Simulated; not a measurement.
# SrHfO3, r2SCAN: a self-consistent calculation at fixed positions

Program: an electronic-structure code (development build), plane waves with its own PAW datasets. The cell matches entry 1010425 of the Crystallography Open Database, at 1.030 times its volume per atom.

## Input

Lengths are in Å, energies in eV and positions fractional. Keys for the starting density, mixing and convergence are left out.

```yaml
crystal:
  lattice:
    - [4.1087364, 0.0, 0.0]
    - [0.0, 4.1087364, 0.0]
    - [0.0, 0.0, 4.1087364]
  atoms:
    - { symbol: Sr, position: [0.0, 0.0, 0.0] }
    - { symbol: Hf, position: [0.5, 0.5, 0.5] }
    - { symbol: O, position: [0.5, 0.5, 0.0] }
    - { symbol: O, position: [0.0, 0.5, 0.5] }
    - { symbol: O, position: [0.5, 0.0, 0.5] }
kpoints:
  mp_grid: { grid: [5, 5, 5], shift: [0.5, 0.5, 0.5] }
magnetization:
  spin_polarized: false
scf:
  occupations: { method: fermi_dirac }
  lower_state_search: "off"
hamiltonian:
  pseudopotentials: { kind: paw }
  xc: r2scan
basis:
  ecutwfc: 500
```

## Result

- Free energy: -21004.1979 eV per cell, -4200.8396 eV per atom (its zero depends on the PAW datasets)
- Energy extrapolated to zero smearing: -21004.1979 eV per cell
- Valence electrons: 54
- k-points at the start of the run: 10
- Spin: not polarised

Electrons near each atom are the smooth valence density's integral over a sphere (radii in Å: Sr 1.40, Hf 1.40, O 0.95). The spheres may overlap, only waves up to 11 Å⁻¹ are summed, and the values aren't ionic charges.

| Atom | Electrons |
|---|---|
| Sr 1 | 7.96 |
| Hf 2 | 24.59 |
| O 3 | 5.80 |
| O 4 | 5.80 |
| O 5 | 5.80 |

Long-wave Fourier components of the smooth valence density, as its integral over the cell times exp(-iG·r), in electrons:

| h k l | d, Å | Re | Im |
|---|---|---|---|
| 0 0 1 | 4.109 | -19.5 | 0.00 |
| 0 1 0 | 4.109 | -19.5 | 0.00 |
| 1 0 0 | 4.109 | -19.5 | 0.00 |
| 0 1 1 | 2.905 | 16.9 | 0.00 |
| 0 1 -1 | 2.905 | 16.9 | 0.00 |
| 1 0 1 | 2.905 | 16.9 | 0.00 |
| 1 0 -1 | 2.905 | 16.9 | 0.00 |
| 1 1 0 | 2.905 | 16.9 | 0.00 |
| 1 -1 0 | 2.905 | 16.9 | 0.00 |
| 1 1 1 | 2.372 | 0.08 | 0.00 |
| 1 1 -1 | 2.372 | 0.08 | 0.00 |
| 1 -1 1 | 2.372 | 0.08 | 0.00 |
| 1 -1 -1 | 2.372 | 0.08 | 0.00 |
| 0 0 2 | 2.054 | 24.6 | 0.00 |

This state isn't known to be the ground state.
